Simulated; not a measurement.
# P2K4Be, PBE: a self-consistent calculation at fixed positions

Program: an electronic-structure code (development build), plane waves with its own PAW datasets. The cell is strained, with displaced atoms. It was generated, and needn't be a real material.

## Input

Lengths are in Å, energies in eV and positions fractional. Keys for the starting density, mixing and convergence are left out.

```yaml
crystal:
  lattice:
    - [5.632015, 0.070459, -0.003266]
    - [-2.754988, 4.7446, 0.122772]
    - [-0.045575, -2.976847, 8.552471]
  atoms:
    - { symbol: P, position: [0.089328, 0.18623, 0.240273] }
    - { symbol: P, position: [0.910537, 0.824764, 0.744934] }
    - { symbol: K, position: [0.373113, 0.725019, 0.111405] }
    - { symbol: K, position: [0.633699, 0.275007, 0.866432] }
    - { symbol: K, position: [0.204686, 0.417167, 0.628895] }
    - { symbol: K, position: [0.81896, 0.607457, 0.385872] }
    - { symbol: Be, position: [0.019509, 0.037361, 0.006495] }
kpoints:
  mp_grid: { grid: [4, 4, 2], shift: [0.5, 0.5, 0.5] }
magnetization:
  spin_polarized: false
scf:
  occupations: { method: fermi_dirac }
  lower_state_search: "off"
hamiltonian:
  pseudopotentials: { kind: paw }
  xc: pbe
basis:
  ecutwfc: 420
```

## Result

- Free energy: -7757.5476 eV per cell, -1108.2211 eV per atom (its zero depends on the PAW datasets)
- Energy extrapolated to zero smearing: -7757.5475 eV per cell
- Valence electrons: 48
- k-points at the start of the run: 16
- Spin: not polarised

Electrons near each atom are the smooth valence density's integral over a sphere (radii in Å: P 1.39, K 1.40, Be 1.31). The spheres may overlap, only waves up to 11 Å⁻¹ are summed, and the values aren't ionic charges.

| Atom | Electrons |
|---|---|
| P 1 | 4.41 |
| P 2 | 4.32 |
| K 3 | 7.85 |
| K 4 | 7.85 |
| K 5 | 7.84 |
| K 6 | 7.84 |
| Be 7 | 1.85 |

Long-wave Fourier components of the smooth valence density, as its integral over the cell times exp(-iG·r), in electrons:

| h k l | d, Å | Re | Im |
|---|---|---|---|
| 0 0 1 | 8.625 | 1.79 | 1.32 |
| 1 0 0 | 4.840 | 2.93 | -0.30 |
| 1 -1 0 | 4.740 | 2.16 | 0.53 |
| 0 1 -1 | 4.654 | -0.25 | -0.11 |
| 0 1 0 | 4.553 | -9.00 | 0.50 |
| 1 0 -1 | 4.551 | -6.86 | 0.06 |
| 1 -1 1 | 4.459 | -4.83 | 0.92 |
| 0 0 2 | 4.313 | -4.79 | -0.76 |
| 1 0 1 | 3.954 | -9.70 | -1.47 |
| 1 -1 -1 | 3.904 | -8.19 | 1.58 |
| 0 1 -2 | 3.753 | -6.78 | 1.94 |
| 0 1 1 | 3.599 | 14.2 | -1.23 |
| 1 0 -2 | 3.519 | 15.6 | -0.71 |
| 1 -1 2 | 3.472 | 16.6 | -0.48 |

This state isn't known to be the ground state.
